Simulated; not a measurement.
# Pt3Lu, r2SCAN: a self-consistent calculation at fixed positions

Program: an electronic-structure code (development build), plane waves with its own PAW datasets. The cell is strained, with displaced atoms. It was generated, and needn't be a real material.

## Input

Lengths are in Å, energies in eV and positions fractional. Keys for the starting density, mixing and convergence are left out.

```yaml
crystal:
  lattice:
    - [3.997284, 0.01675, -0.006994]
    - [0.01675, 4.104841, -0.0409]
    - [-0.006994, -0.0409, 3.995879]
  atoms:
    - { symbol: Pt, position: [0.116984, 0.48582, 0.520049] }
    - { symbol: Pt, position: [0.449371, 0.994978, 0.537936] }
    - { symbol: Pt, position: [0.526087, 0.502732, 0.012547] }
    - { symbol: Lu, position: [0.037073, 0.031267, 0.026887] }
kpoints:
  mp_grid: { grid: [5, 5, 5], shift: [0.0, 0.5, 0.5] }
magnetization:
  spin_polarized: false
scf:
  occupations: { method: fermi_dirac }
  lower_state_search: "off"
hamiltonian:
  pseudopotentials: { kind: paw }
  xc: r2scan
basis:
  ecutwfc: 500
```

## Result

- Free energy: -52356.5487 eV per cell, -13089.1372 eV per atom (its zero depends on the PAW datasets)
- Energy extrapolated to zero smearing: -52356.5131 eV per cell
- Valence electrons: 79
- k-points at the start of the run: 63
- Spin: not polarised

Electrons near each atom are the smooth valence density's integral over a sphere (radii in Å: Pt 1.40, Lu 1.40). The spheres may overlap, only waves up to 11 Å⁻¹ are summed, and the values aren't ionic charges.

| Atom | Electrons |
|---|---|
| Pt 1 | 17.42 |
| Pt 2 | 17.42 |
| Pt 3 | 17.20 |
| Lu 4 | 23.29 |

Long-wave Fourier components of the smooth valence density, as its integral over the cell times exp(-iG·r), in electrons:

| h k l | d, Å | Re | Im |
|---|---|---|---|
| 0 1 0 | 4.104 | 6.06 | -4.49 |
| 1 0 0 | 3.997 | 3.26 | -15.6 |
| 0 0 1 | 3.995 | 6.57 | 0.46 |
| 0 1 -1 | 2.892 | 6.47 | -1.69 |
| 1 1 0 | 2.875 | 7.36 | -6.26 |
| 1 -1 0 | 2.852 | 9.95 | 2.48 |
| 0 1 1 | 2.834 | 5.46 | -3.21 |
| 1 0 -1 | 2.830 | 6.61 | 11.1 |
| 1 0 1 | 2.821 | 8.82 | 4.55 |
| 1 1 -1 | 2.352 | 36.2 | -4.07 |
| 1 -1 1 | 2.334 | 34.9 | -11.0 |
| 1 1 1 | 2.316 | 33.4 | -14.8 |
| 1 -1 -1 | 2.308 | 35.2 | 0.24 |
| 0 2 0 | 2.052 | 31.8 | -3.53 |

This state isn't known to be the ground state.
